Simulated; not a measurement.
# Ba2Hg2SiGeSe8, r2SCAN: a self-consistent calculation at fixed positions

Program: an electronic-structure code (development build), plane waves with its own PAW datasets. The cell is a crystal's, with a point defect. It was generated, and needn't be a real material.

## Input

Lengths are in Å, energies in eV and positions fractional. Keys for the starting density, mixing and convergence are left out.

```yaml
crystal:
  lattice:
    - [-10.975743, -0.012327, -0.160194]
    - [0.04153, -5.557113, 3.440142]
    - [0.053614, 5.382064, 3.151226]
  atoms:
    - { symbol: Ba, position: [0.997217, 0.005108, 0.969507] }
    - { symbol: Ba, position: [0.500467, 0.981527, 0.00049] }
    - { symbol: Hg, position: [0.744396, 0.639189, 0.285794] }
    - { symbol: Hg, position: [0.260088, 0.233126, 0.57844] }
    - { symbol: Si, position: [0.74932, 0.210877, 0.668491] }
    - { symbol: Ge, position: [0.261104, 0.713046, 0.29447] }
    - { symbol: Se, position: [0.394016, 0.924314, 0.465487] }
    - { symbol: Se, position: [0.582374, 0.435876, 0.949226] }
    - { symbol: Se, position: [0.084132, 0.895964, 0.470751] }
    - { symbol: Se, position: [0.932803, 0.488608, 0.955651] }
    - { symbol: Se, position: [0.744409, 0.902457, 0.716983] }
    - { symbol: Se, position: [0.242987, 0.655055, 0.872692] }
    - { symbol: Se, position: [0.74136, 0.212518, 0.37424] }
    - { symbol: Se, position: [0.254952, 0.326793, 0.186409] }
kpoints:
  mp_grid: { grid: [2, 3, 3], shift: [0.0, 0.0, 0.0] }
magnetization:
  spin_polarized: false
scf:
  occupations: { method: fermi_dirac }
  lower_state_search: "off"
hamiltonian:
  pseudopotentials: { kind: paw }
  xc: r2scan
basis:
  ecutwfc: 500
```

## Result

- Free energy: -88359.7740 eV per cell, -6311.4124 eV per atom (its zero depends on the PAW datasets)
- Energy extrapolated to zero smearing: -88359.7740 eV per cell
- Valence electrons: 206
- k-points at the start of the run: 10
- Spin: not polarised

Electrons near each atom are the smooth valence density's integral over a sphere (radii in Å: Ba 1.40, Hg 1.40, Si 1.40, Ge 1.40, Se 1.40). The spheres may overlap, only waves up to 11 Å⁻¹ are summed, and the values aren't ionic charges.

| Atom | Electrons |
|---|---|
| Ba 1 | 7.35 |
| Ba 2 | 7.34 |
| Hg 3 | 18.64 |
| Hg 4 | 18.75 |
| Si 5 | 4.37 |
| Ge 6 | 13.88 |
| Se 7 | 15.79 |
| Se 8 | 15.08 |
| Se 9 | 15.15 |
| Se 10 | 14.93 |
| Se 11 | 15.36 |
| Se 12 | 15.11 |
| Se 13 | 15.53 |
| Se 14 | 15.14 |

Long-wave Fourier components of the smooth valence density, as its integral over the cell times exp(-iG·r), in electrons:

| h k l | d, Å | Re | Im |
|---|---|---|---|
| 1 0 0 | 10.972 | -2.08 | -13.1 |
| 0 1 0 | 5.775 | -0.57 | 8.02 |
| 0 0 1 | 5.511 | -7.98 | -13.0 |
| 2 0 0 | 5.486 | -64.3 | -0.27 |
| 0 1 -1 | 5.464 | -49.0 | -11.7 |
| 1 -1 0 | 5.161 | -2.43 | -11.8 |
| 1 1 0 | 5.061 | -1.42 | 0.94 |
| 1 0 -1 | 4.977 | 4.33 | 9.75 |
| 1 1 -1 | 4.898 | 18.4 | 10.1 |
| 1 -1 1 | 4.884 | -17.8 | 11.0 |
| 1 0 1 | 4.874 | -1.11 | 15.3 |
| 2 -1 0 | 4.026 | 13.9 | -0.26 |
| 2 0 -1 | 3.940 | 30.9 | -22.4 |
| 2 1 0 | 3.931 | 12.5 | 5.30 |

This state isn't known to be the ground state.
